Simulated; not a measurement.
# MnAsO4, PBE +U with spin-orbit coupling: a self-consistent calculation at fixed positions

Program: an electronic-structure code (development build), plane waves with its own PAW datasets. The cell is a known structure type with other elements put in, at an estimated volume. It was generated, and needn't be a real material.

## Input

Lengths are in Å, energies in eV and positions fractional. Keys for the starting density, mixing and convergence are left out.

```yaml
crystal:
  lattice:
    - [-2.441689, 2.441689, 3.308738]
    - [2.441689, -2.441689, 3.308738]
    - [2.441689, 2.441689, -3.308738]
  atoms:
    - { symbol: Mn, position: [0.0, 0.0, 0.0], spin: 4.5, spin_axis: [-0.51056, 0.51056, 0.69186] }
    - { symbol: As, position: [0.25, 0.75, 0.5] }
    - { symbol: O, position: [0.389, 0.35, 0.503] }
    - { symbol: O, position: [0.65, 0.153, 0.039] }
    - { symbol: O, position: [0.847, 0.886, 0.497] }
    - { symbol: O, position: [0.114, 0.611, 0.961] }
kpoints:
  mp_grid: { grid: [5, 5, 5], shift: [0.5, 0.5, 0.5] }
magnetization:
  noncollinear: true
  spin_orbit: true
scf:
  occupations: { method: fermi_dirac }
hamiltonian:
  pseudopotentials: { kind: paw_fr }
  xc: pbe
  hubbard:
    projectors: all-electron-ortho-atomic
    sites: [{ species: Mn, l: d, u_eff: 5.54 }]
basis:
  ecutwfc: 420
```

## Result

- Free energy: -11015.9063 eV per cell, -1835.9844 eV per atom (its zero depends on the PAW datasets)
- Energy extrapolated to zero smearing: -11015.8745 eV per cell
- Valence electrons: 54
- k-points at the start of the run: 125
- Spin: spinor wavefunctions
- Total spin moment of the cell: about (0.0, 0.0, 3.8) μB

Electrons near each atom are the smooth valence density's integral over a sphere (radii in Å: Mn 1.40, As 1.40, O 0.95). The spheres may overlap, only waves up to 11 Å⁻¹ are summed, and the values aren't ionic charges. The spin moments are the program's own, under a smooth weight round each atom that overlaps its neighbours', so an atom can show some of a neighbour's spin and they needn't add up to the total.

| Atom | Electrons | Spin moment (x, y, z), μB |
|---|---|---|
| Mn 1 | 15.03 | -0.01, 0.01, 3.64 |
| As 2 | 13.93 | 0.00, 0.00, 0.04 |
| O 3 | 5.50 | 0.00, 0.00, 0.14 |
| O 4 | 5.50 | 0.00, 0.00, 0.14 |
| O 5 | 5.50 | 0.00, 0.00, 0.14 |
| O 6 | 5.50 | 0.00, 0.00, 0.14 |

Eigenvalues of the Hubbard occupation matrices (spin and orbital together):

- Mn 1 3d: 0.06 0.06 0.11 0.11 0.20 0.59 0.98 0.98 0.98 0.99

Long-wave Fourier components of the smooth valence density, as its integral over the cell times exp(-iG·r), in electrons:

| h k l | d, Å | Re | Im |
|---|---|---|---|
| 0 1 0 | 3.929 | 11.4 | 9.56 |
| 0 1 -1 | 3.929 | 11.4 | -9.56 |
| 1 0 0 | 3.929 | 11.4 | -9.56 |
| 1 0 -1 | 3.929 | 11.4 | 9.56 |
| 1 -1 0 | 3.453 | 0.21 | 0.00 |
| 0 0 1 | 3.453 | 0.21 | 0.00 |
| 1 1 -1 | 3.309 | 2.00 | 0.00 |
| 1 -1 -1 | 2.442 | 2.90 | 0.00 |
| 1 -1 1 | 2.442 | 2.90 | 0.00 |
| 0 2 -1 | 2.389 | 17.2 | -14.4 |
| 1 1 0 | 2.389 | 17.2 | 14.4 |
| 1 1 -2 | 2.389 | 17.2 | 14.4 |
| 2 0 -1 | 2.389 | 17.2 | -14.4 |
| 0 1 1 | 2.074 | 5.78 | -8.49 |

This state isn't known to be the ground state.
